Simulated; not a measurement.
# Ag4S6Ge2, r2SCAN: a self-consistent calculation at fixed positions

Program: an electronic-structure code (development build), plane waves with its own PAW datasets. The cell is strained, with displaced atoms. It was generated, and needn't be a real material.

## Input

Lengths are in Å, energies in eV and positions fractional. Keys for the starting density, mixing and convergence are left out.

```yaml
crystal:
  lattice:
    - [6.047297, 3.617029, 0.013506]
    - [6.006746, -3.549485, -0.068235]
    - [0.029446, -0.073255, -6.446843]
  atoms:
    - { symbol: Ag, position: [0.985232, 0.308731, 0.011952] }
    - { symbol: Ag, position: [0.020969, 0.686836, 0.517764] }
    - { symbol: Ag, position: [0.692668, 0.002736, 0.025691] }
    - { symbol: Ag, position: [0.294117, 0.011745, 0.490799] }
    - { symbol: S, position: [0.3375, 0.683049, 0.695657] }
    - { symbol: S, position: [0.672418, 0.307376, 0.189835] }
    - { symbol: S, position: [0.939912, 0.336674, 0.596096] }
    - { symbol: S, position: [0.044999, 0.654497, 0.10357] }
    - { symbol: S, position: [0.678273, 0.056352, 0.604411] }
    - { symbol: S, position: [0.355151, 0.946127, 0.090529] }
    - { symbol: Ge, position: [0.428579, 0.570463, 0.03487] }
    - { symbol: Ge, position: [0.587788, 0.39861, 0.551713] }
kpoints:
  mp_grid: { grid: [3, 3, 3], shift: [0.0, 0.5, 0.0] }
magnetization:
  spin_polarized: false
scf:
  occupations: { method: cold, width: 0.0112 }
  lower_state_search: "off"
hamiltonian:
  pseudopotentials: { kind: paw }
  xc: r2scan
basis:
  ecutwfc: 500
```

## Result

- Free energy: -44456.7308 eV per cell, -3704.7276 eV per atom (its zero depends on the PAW datasets)
- Energy extrapolated to zero smearing: -44456.7308 eV per cell
- Valence electrons: 140
- k-points at the start of the run: 14
- Spin: not polarised

Electrons near each atom are the smooth valence density's integral over a sphere (radii in Å: Ag 1.40, S 1.32, Ge 1.40). The spheres may overlap, only waves up to 11 Å⁻¹ are summed, and the values aren't ionic charges.

| Atom | Electrons |
|---|---|
| Ag 1 | 17.95 |
| Ag 2 | 17.94 |
| Ag 3 | 18.06 |
| Ag 4 | 17.95 |
| S 5 | 5.50 |
| S 6 | 5.63 |
| S 7 | 5.30 |
| S 8 | 5.22 |
| S 9 | 5.35 |
| S 10 | 5.25 |
| Ge 11 | 13.16 |
| Ge 12 | 13.25 |

Long-wave Fourier components of the smooth valence density, as the integral over the cell of the density times exp(-iG·r), in electrons:

| h k l | d, Å | Re | Im |
|---|---|---|---|
| 0 0 1 | 6.445 | 0.53 | -1.64 |
| 1 0 0 | 6.190 | 0.88 | 1.18 |
| 0 1 0 | 6.128 | 0.41 | -4.12 |
| 1 1 0 | 6.027 | 9.20 | 1.25 |
| 1 0 -1 | 4.498 | -2.34 | 16.2 |
| 0 1 1 | 4.496 | -1.83 | -15.4 |
| 1 0 1 | 4.431 | -2.79 | 17.4 |
| 1 1 1 | 4.423 | -1.26 | 1.70 |
| 0 1 -1 | 4.388 | -0.16 | -7.20 |
| 1 1 -1 | 4.382 | -0.21 | -4.39 |
| 1 -1 0 | 3.582 | -25.9 | -1.17 |
| 2 1 0 | 3.522 | -52.7 | 0.61 |
| 1 2 0 | 3.487 | -54.4 | -2.76 |
| 0 0 2 | 3.223 | 68.0 | -32.7 |

This state isn't known to be the ground state.
